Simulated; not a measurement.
# SiCaO4Li, PBE: a self-consistent calculation at fixed positions

Program: an electronic-structure code (development build), plane waves with its own PAW datasets. The cell is a crystal's, with a point defect. It was generated, and needn't be a real material.

## Input

Lengths are in Å, energies in eV and positions fractional. Keys for the starting density, mixing and convergence are left out.

```yaml
crystal:
  lattice:
    - [-2.460221, 2.549278, 3.09823]
    - [2.536952, -2.454532, 3.084212]
    - [2.429693, 2.424004, -3.024505]
  atoms:
    - { symbol: Si, position: [0.994451, 0.978365, 0.986737] }
    - { symbol: Ca, position: [0.518043, 0.491826, 0.98023] }
    - { symbol: O, position: [0.308251, 0.319928, 0.347903] }
    - { symbol: O, position: [0.703517, 0.048792, 0.020365] }
    - { symbol: O, position: [0.938165, 0.913914, 0.587862] }
    - { symbol: O, position: [0.993742, 0.614521, 0.01392] }
    - { symbol: Li, position: [0.728337, 0.271538, 0.50897] }
kpoints:
  mp_grid: { grid: [5, 5, 5], shift: [0.0, 0.0, 0.5] }
magnetization:
  spin_polarized: false
scf:
  occupations: { method: fermi_dirac }
  lower_state_search: "off"
hamiltonian:
  pseudopotentials: { kind: paw }
  xc: pbe
total_charge: 1
basis:
  ecutwfc: 420
```

## Result

- Free energy: -4937.3925 eV per cell, -705.3418 eV per atom (its zero depends on the PAW datasets)
- Energy extrapolated to zero smearing: -4937.2735 eV per cell
- Valence electrons: 40
- k-points at the start of the run: 63
- Spin: not polarised

Electrons near each atom are the smooth valence density's integral over a sphere (radii in Å: Si 1.40, Ca 1.40, O 0.95, Li 1.40). The spheres may overlap, only waves up to 11 Å⁻¹ are summed, and the values aren't ionic charges.

| Atom | Electrons |
|---|---|
| Si 1 | 7.64 |
| Ca 2 | 8.59 |
| O 3 | 5.72 |
| O 4 | 5.77 |
| O 5 | 5.66 |
| O 6 | 5.61 |
| Li 7 | 3.84 |

Long-wave Fourier components of the smooth valence density, as its integral over the cell times exp(-iG·r), in electrons:

| h k l | d, Å | Re | Im |
|---|---|---|---|
| 1 0 0 | 3.932 | 1.11 | 5.21 |
| 0 1 0 | 3.918 | -2.23 | -2.41 |
| 1 0 -1 | 3.825 | 0.37 | 1.95 |
| 0 1 -1 | 3.817 | -1.35 | 1.10 |
| 1 -1 0 | 3.536 | 9.18 | -1.40 |
| 0 0 1 | 3.491 | 8.34 | -1.47 |
| 1 1 -1 | 3.090 | -0.81 | -3.03 |
| 1 -1 1 | 2.486 | -2.76 | 0.41 |
| 1 -1 -1 | 2.483 | -4.47 | 0.65 |
| 1 1 0 | 2.359 | 3.36 | 11.4 |
| 2 0 -1 | 2.331 | 5.60 | -9.91 |
| 0 2 -1 | 2.322 | 9.73 | -12.7 |
| 1 1 -2 | 2.270 | 3.72 | 8.71 |
| 2 -1 0 | 2.112 | -5.04 | -7.50 |

This state isn't known to be the ground state.
